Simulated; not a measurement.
# Ho2Pt6, PBE: a self-consistent calculation at fixed positions

Program: an electronic-structure code (development build), plane waves with its own PAW datasets. The cell matches entry 2311009 of the Crystallography Open Database, at 0.967 times its volume per atom.

## Input

Lengths are in Å, energies in eV and positions fractional. Keys for the starting density, mixing and convergence are left out.

```yaml
crystal:
  lattice:
    - [4.01860548, 0.0, 4.01860548]
    - [0.0, 4.01860548, 0.0]
    - [4.01860548, 0.0, -4.01860548]
  atoms:
    - { symbol: Ho, position: [0.0, 0.0, 0.0], spin: 4.0 }
    - { symbol: Ho, position: [0.5, 0.0, 0.5], spin: 4.0 }
    - { symbol: Pt, position: [0.25, 0.5, 0.75] }
    - { symbol: Pt, position: [0.75, 0.5, 0.25] }
    - { symbol: Pt, position: [0.0, 0.0, 0.5] }
    - { symbol: Pt, position: [0.5, 0.0, 0.0] }
    - { symbol: Pt, position: [0.25, 0.5, 0.25] }
    - { symbol: Pt, position: [0.75, 0.5, 0.75] }
kpoints:
  mp_grid: { grid: [3, 5, 3], shift: [0.0, 0.0, 0.0] }
magnetization:
  spin_polarized: true
scf:
  occupations: { method: fermi_dirac, width: 0.0921 }
hamiltonian:
  pseudopotentials: { kind: paw }
  xc: pbe
basis:
  ecutwfc: 420
```

## Result

- Free energy: -97783.6526 eV per cell, -12222.9566 eV per atom (its zero depends on the PAW datasets)
- Energy extrapolated to zero smearing: -97783.5814 eV per cell
- Valence electrons: 150
- k-points at the start of the run: 23 (the crystal's symmetry wasn't imposed)
- Spin: collinear
- Total spin moment of the cell: about 8.0 μB

Electrons near each atom are the smooth valence density's integral over a sphere (radii in Å: Ho 1.40, Pt 1.40). The spheres may overlap, only waves up to 11 Å⁻¹ are summed, and the values aren't ionic charges. The spin moments are the program's own, from other spheres that don't overlap.

| Atom | Electrons | Spin moment, μB |
|---|---|---|
| Ho 1 | 19.22 | 3.85 |
| Ho 2 | 19.22 | 3.85 |
| Pt 3 | 17.11 | 0.04 |
| Pt 4 | 17.11 | 0.04 |
| Pt 5 | 17.11 | 0.04 |
| Pt 6 | 17.11 | 0.04 |
| Pt 7 | 17.11 | 0.04 |
| Pt 8 | 17.11 | 0.04 |

Long-wave Fourier components of the smooth valence density, as its integral over the cell times exp(-iG·r), in electrons:

| h k l | d, Å | Re | Im |
|---|---|---|---|
| 0 1 0 | 4.019 | 5.11 | 0.00 |
| 1 0 1 | 4.019 | 5.09 | 0.00 |
| 1 0 -1 | 4.019 | 5.09 | 0.00 |
| 0 0 2 | 2.842 | 5.30 | 0.00 |
| 1 1 1 | 2.842 | 5.29 | 0.00 |
| 1 1 -1 | 2.842 | 5.29 | 0.00 |
| 1 -1 1 | 2.842 | 5.29 | 0.00 |
| 1 -1 -1 | 2.842 | 5.29 | 0.00 |
| 2 0 0 | 2.842 | 5.30 | 0.00 |
| 0 1 2 | 2.320 | 69.9 | 0.00 |
| 0 1 -2 | 2.320 | 69.9 | 0.00 |
| 2 1 0 | 2.320 | 69.9 | 0.00 |
| 2 -1 0 | 2.320 | 69.9 | 0.00 |
| 0 2 0 | 2.009 | 57.1 | 0.00 |

This state isn't known to be the ground state. An open f shell has many self-consistent states, and a run often ends in a higher one.
